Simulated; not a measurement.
# S4Tl2In2, a composed functional: a self-consistent calculation at fixed positions

Program: an electronic-structure code (development build), plane waves with its own PAW datasets. The cell is strained, with displaced atoms. It was generated, and needn't be a real material.

## Input

Lengths are in Å, energies in eV and positions fractional. Keys for the starting density, mixing and convergence are left out.

```yaml
crystal:
  lattice:
    - [3.777642, -0.014868, -0.082456]
    - [-1.901698, 3.523438, 0.06231]
    - [-0.320352, 0.094575, 14.715781]
  atoms:
    - { symbol: S, position: [0.253114, 0.634178, 0.61288] }
    - { symbol: S, position: [0.65978, 0.330499, 0.077227] }
    - { symbol: S, position: [0.336858, 0.688693, 0.908806] }
    - { symbol: S, position: [0.705868, 0.367577, 0.386769] }
    - { symbol: Tl, position: [0.378144, 0.724238, 0.246745] }
    - { symbol: Tl, position: [0.629518, 0.318523, 0.751795] }
    - { symbol: In, position: [0.061238, 0.034369, 0.991653] }
    - { symbol: In, position: [0.962562, 0.035511, 0.496394] }
kpoints:
  mp_grid: { grid: [5, 5, 2], shift: [0.0, 0.0, 0.5] }
magnetization:
  spin_polarized: false
scf:
  occupations: { method: fermi_dirac }
  lower_state_search: "off"
hamiltonian:
  pseudopotentials: { kind: paw }
  xc: { exchange: { slater: 0.65, pbe: 0.35 }, correlation: pbe }
basis:
  ecutwfc: 420
```

## Result

- Free energy: -36800.3402 eV per cell, -4600.0425 eV per atom (its zero depends on the PAW datasets)
- Energy extrapolated to zero smearing: -36800.3289 eV per cell
- Valence electrons: 76
- k-points at the start of the run: 25
- Spin: not polarised

Electrons near each atom are the smooth valence density's integral over a sphere (radii in Å: S 1.32, Tl 1.40, In 1.40). The spheres may overlap, only waves up to 11 Å⁻¹ are summed, and the values aren't ionic charges.

| Atom | Electrons |
|---|---|
| S 1 | 5.12 |
| S 2 | 5.32 |
| S 3 | 5.30 |
| S 4 | 5.18 |
| Tl 5 | 11.14 |
| Tl 6 | 11.15 |
| In 7 | 11.59 |
| In 8 | 11.26 |

Long-wave Fourier components of the smooth valence density, as the integral over the cell of the density times exp(-iG·r), in electrons:

| h k l | d, Å | Re | Im |
|---|---|---|---|
| 0 0 1 | 14.704 | 1.62 | 0.81 |
| 0 0 2 | 7.352 | 6.95 | 1.95 |
| 0 0 3 | 4.902 | 3.52 | 0.86 |
| 0 0 4 | 3.676 | 23.5 | 2.21 |
| 0 1 0 | 3.516 | 4.60 | -2.89 |
| 0 1 1 | 3.429 | 9.69 | -1.55 |
| 0 1 -1 | 3.410 | -8.01 | 1.80 |
| 1 -1 0 | 3.336 | 0.88 | 0.66 |
| 1 0 0 | 3.316 | 0.52 | -1.04 |
| 1 -1 -1 | 3.285 | -7.14 | -5.81 |
| 1 0 -1 | 3.257 | 1.46 | -5.62 |
| 1 -1 1 | 3.223 | 8.42 | -3.71 |
| 1 0 1 | 3.212 | -6.69 | -3.83 |
| 0 1 2 | 3.187 | 18.1 | -3.02 |

This state isn't known to be the ground state.
